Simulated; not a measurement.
# Ca8N4H4, r2SCAN: a self-consistent calculation at fixed positions

Program: an electronic-structure code (development build), plane waves with its own PAW datasets. The cell matches entry 4030718 of the Crystallography Open Database, at 1.001 times its volume per atom.

## Input

Lengths are in Å, energies in eV and positions fractional. Keys for the starting density, mixing and convergence are left out.

```yaml
crystal:
  lattice:
    - [0.0, 5.07114474, 5.07114474]
    - [5.07114474, 0.0, 5.07114474]
    - [5.07114474, 5.07114474, 0.0]
  atoms:
    - { symbol: Ca, position: [0.23899, 0.23899, 0.23899] }
    - { symbol: Ca, position: [0.21697, 0.76101, 0.76101] }
    - { symbol: Ca, position: [0.23899, 0.23899, 0.78303] }
    - { symbol: Ca, position: [0.76101, 0.21697, 0.76101] }
    - { symbol: Ca, position: [0.78303, 0.23899, 0.23899] }
    - { symbol: Ca, position: [0.76101, 0.76101, 0.76101] }
    - { symbol: Ca, position: [0.23899, 0.78303, 0.23899] }
    - { symbol: Ca, position: [0.76101, 0.76101, 0.21697] }
    - { symbol: "N", position: [0.0, 0.0, 0.0] }
    - { symbol: "N", position: [0.5, 0.0, 0.0] }
    - { symbol: "N", position: [0.0, 0.0, 0.5] }
    - { symbol: "N", position: [0.0, 0.5, 0.0] }
    - { symbol: H, position: [0.5, 0.5, 0.5] }
    - { symbol: H, position: [0.0, 0.5, 0.5] }
    - { symbol: H, position: [0.5, 0.5, 0.0] }
    - { symbol: H, position: [0.5, 0.0, 0.5] }
kpoints:
  mp_grid: { grid: [3, 3, 3], shift: [0.0, 0.0, 0.0] }
magnetization:
  spin_polarized: false
scf:
  occupations: { method: fermi_dirac }
  lower_state_search: "off"
hamiltonian:
  pseudopotentials: { kind: paw }
  xc: r2scan
basis:
  ecutwfc: 500
```

## Result

- Free energy: -16191.4698 eV per cell, -1011.9669 eV per atom (its zero depends on the PAW datasets)
- Energy extrapolated to zero smearing: -16191.4696 eV per cell
- Valence electrons: 104
- k-points at the start of the run: 4
- Spin: not polarised

Electrons near each atom are the smooth valence density's integral over a sphere (radii in Å: Ca 1.40, N 1.02, H 0.66). The spheres may overlap, only waves up to 11 Å⁻¹ are summed, and the values aren't ionic charges.

| Atom | Electrons |
|---|---|
| Ca 1 | 8.58 |
| Ca 2 | 8.58 |
| Ca 3 | 8.58 |
| Ca 4 | 8.58 |
| Ca 5 | 8.58 |
| Ca 6 | 8.58 |
| Ca 7 | 8.58 |
| Ca 8 | 8.58 |
| N 9 | 4.79 |
| N 10 | 4.79 |
| N 11 | 4.79 |
| N 12 | 4.79 |
| H 13 | 0.63 |
| H 14 | 0.63 |
| H 15 | 0.63 |
| H 16 | 0.63 |

Long-wave Fourier components of the smooth valence density, as its integral over the cell times exp(-iG·r), in electrons:

| h k l | d, Å | Re | Im |
|---|---|---|---|
| 0 1 0 | 5.856 | 14.8 | 0.00 |
| 1 0 0 | 5.856 | 14.8 | 0.00 |
| 1 1 1 | 5.856 | -14.8 | 0.00 |
| 0 0 1 | 5.856 | 14.8 | 0.00 |
| 1 2 1 | 3.586 | -0.86 | 0.00 |
| 1 -1 0 | 3.586 | 0.86 | 0.00 |
| 2 1 1 | 3.586 | -0.86 | 0.00 |
| 0 1 -1 | 3.586 | 0.86 | 0.00 |
| 1 0 -1 | 3.586 | 0.86 | 0.00 |
| 1 1 2 | 3.586 | -0.86 | 0.00 |
| 0 2 1 | 3.058 | 4.08 | 0.00 |
| 1 2 2 | 3.058 | 4.08 | 0.00 |
| 1 -1 1 | 3.058 | -4.08 | 0.00 |
| 1 -1 -1 | 3.058 | -4.08 | 0.00 |

This state isn't known to be the ground state.
